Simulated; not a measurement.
# Co3GdB2, PBE: a self-consistent calculation at fixed positions

Program: an electronic-structure code (development build), plane waves with its own PAW datasets. The cell is strained, with displaced atoms. It was generated, and needn't be a real material.

## Input

Lengths are in Å, energies in eV and positions fractional. Keys for the starting density, mixing and convergence are left out.

```yaml
crystal:
  lattice:
    - [2.529116, 4.402725, 0.008091]
    - [-2.526491, 4.40121, -0.021783]
    - [0.017828, -0.004717, 3.01101]
  atoms:
    - { symbol: Co, position: [0.510047, 0.48889, 0.531966] }
    - { symbol: Co, position: [0.482408, 0.014511, 0.493639] }
    - { symbol: Co, position: [0.992891, 0.506183, 0.486063] }
    - { symbol: Gd, position: [0.996306, 0.016633, 0.021617] }
    - { symbol: B, position: [0.347426, 0.350512, 0.969623] }
    - { symbol: B, position: [0.688274, 0.662553, 0.025744] }
kpoints:
  mp_grid: { grid: [4, 4, 6], shift: [0.5, 0.5, 0.0] }
magnetization:
  spin_polarized: false
scf:
  occupations: { method: fermi_dirac }
  lower_state_search: "off"
hamiltonian:
  pseudopotentials: { kind: paw }
  xc: pbe
basis:
  ecutwfc: 420
```

## Result

- Free energy: -25017.9548 eV per cell, -4169.6591 eV per atom (its zero depends on the PAW datasets)
- Energy extrapolated to zero smearing: -25017.5337 eV per cell
- Valence electrons: 75
- k-points at the start of the run: 48
- Spin: not polarised

Electrons near each atom are the smooth valence density's integral over a sphere (radii in Å: Co 1.39, Gd 1.40, B 1.15). The spheres may overlap, only waves up to 11 Å⁻¹ are summed, and the values aren't ionic charges.

| Atom | Electrons |
|---|---|
| Co 1 | 17.39 |
| Co 2 | 17.21 |
| Co 3 | 17.35 |
| Gd 4 | 16.00 |
| B 5 | 3.09 |
| B 6 | 3.00 |

Long-wave Fourier components of the smooth valence density, as its integral over the cell times exp(-iG·r), in electrons:

| h k l | d, Å | Re | Im |
|---|---|---|---|
| 1 1 0 | 4.402 | -2.97 | -1.08 |
| 1 0 0 | 4.385 | -2.91 | 0.52 |
| 0 1 0 | 4.383 | -3.44 | -3.13 |
| 0 0 1 | 3.011 | -24.4 | -0.47 |
| 2 1 0 | 2.539 | -0.77 | 0.42 |
| 1 2 0 | 2.537 | -0.77 | -2.49 |
| 1 -1 0 | 2.528 | -0.56 | -3.81 |
| 0 1 -1 | 2.495 | 18.3 | 3.46 |
| 1 0 1 | 2.492 | 19.0 | -3.72 |
| 1 1 -1 | 2.489 | 19.7 | -2.96 |
| 1 1 1 | 2.482 | 18.7 | 2.22 |
| 1 0 -1 | 2.472 | 18.5 | 4.38 |
| 0 1 1 | 2.468 | 18.8 | -2.40 |
| 2 2 0 | 2.201 | 37.6 | -0.27 |

This state isn't known to be the ground state.
